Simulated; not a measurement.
# Al2N6Ni8, r2SCAN: a self-consistent calculation at fixed positions

Program: an electronic-structure code (development build), plane waves with its own PAW datasets. The cell is a known structure type with other elements put in, then strained and with its atoms displaced. It was generated, and needn't be a real material.

## Input

Lengths are in Å, energies in eV and positions fractional. Keys for the starting density, mixing and convergence are left out.

```yaml
crystal:
  lattice:
    - [1.510883, 2.392981, 0.065018]
    - [-1.526107, 2.40177, 0.011869]
    - [0.415742, 0.347233, 22.93214]
  atoms:
    - { symbol: Al, position: [0.352746, 0.337604, 0.251864] }
    - { symbol: Al, position: [0.66492, 0.69371, 0.749197] }
    - { symbol: "N", position: [0.981293, 0.019931, 0.997685] }
    - { symbol: "N", position: [0.977815, 0.032214, 0.499519] }
    - { symbol: Ni, position: [0.998173, 0.005228, 0.159381] }
    - { symbol: Ni, position: [0.993068, 0.006822, 0.651907] }
    - { symbol: Ni, position: [0.050627, 0.969556, 0.345993] }
    - { symbol: Ni, position: [0.978703, 0.036678, 0.843276] }
    - { symbol: Ni, position: [0.338229, 0.314486, 0.052057] }
    - { symbol: Ni, position: [0.646562, 0.72203, 0.553444] }
    - { symbol: Ni, position: [0.313318, 0.302911, 0.443203] }
    - { symbol: Ni, position: [0.623935, 0.684602, 0.949241] }
    - { symbol: "N", position: [0.69384, 0.650974, 0.108688] }
    - { symbol: "N", position: [0.316505, 0.336801, 0.602802] }
    - { symbol: "N", position: [0.674806, 0.625363, 0.391121] }
    - { symbol: "N", position: [0.323305, 0.323416, 0.898988] }
kpoints:
  mp_grid: { grid: [7, 7, 1], shift: [0.0, 0.5, 0.0] }
magnetization:
  spin_polarized: false
scf:
  occupations: { method: fermi_dirac }
  lower_state_search: "off"
hamiltonian:
  pseudopotentials: { kind: paw }
  xc: r2scan
basis:
  ecutwfc: 500
```

## Result

- Free energy: -50145.8399 eV per cell, -3134.1150 eV per atom (its zero depends on the PAW datasets)
- Energy extrapolated to zero smearing: -50145.6416 eV per cell
- Valence electrons: 180
- k-points at the start of the run: 25
- Spin: not polarised

Electrons near each atom are the smooth valence density's integral over a sphere (radii in Å: Al 1.40, N 1.02, Ni 1.38). The spheres may overlap, only waves up to 11 Å⁻¹ are summed, and the values aren't ionic charges.

| Atom | Electrons |
|---|---|
| Al 1 | 2.08 |
| Al 2 | 2.02 |
| N 3 | 4.87 |
| N 4 | 4.82 |
| Ni 5 | 17.76 |
| Ni 6 | 17.86 |
| Ni 7 | 18.00 |
| Ni 8 | 17.61 |
| Ni 9 | 17.87 |
| Ni 10 | 18.18 |
| Ni 11 | 18.05 |
| Ni 12 | 18.25 |
| N 13 | 4.78 |
| N 14 | 4.90 |
| N 15 | 4.90 |
| N 16 | 4.81 |

Long-wave Fourier components of the smooth valence density, as its integral over the cell times exp(-iG·r), in electrons:

| h k l | d, Å | Re | Im |
|---|---|---|---|
| 0 0 1 | 22.913 | -0.68 | -1.07 |
| 0 0 2 | 11.456 | 38.0 | 0.60 |
| 0 0 3 | 7.638 | 1.59 | 1.36 |
| 0 0 4 | 5.728 | -35.2 | 0.59 |
| 0 0 5 | 4.583 | 8.42 | 1.87 |
| 0 0 6 | 3.819 | 24.5 | -0.40 |
| 0 0 7 | 3.273 | -0.38 | 0.08 |
| 0 0 8 | 2.864 | -31.2 | -0.62 |
| 0 1 0 | 2.572 | 32.5 | -2.62 |
| 0 1 -1 | 2.560 | 1.71 | -4.22 |
| 1 0 0 | 2.557 | 22.3 | -4.18 |
| 1 0 1 | 2.554 | -15.3 | 1.44 |
| 0 1 1 | 2.553 | -9.16 | -1.88 |
| 0 0 9 | 2.546 | -3.77 | 4.12 |

This state isn't known to be the ground state.
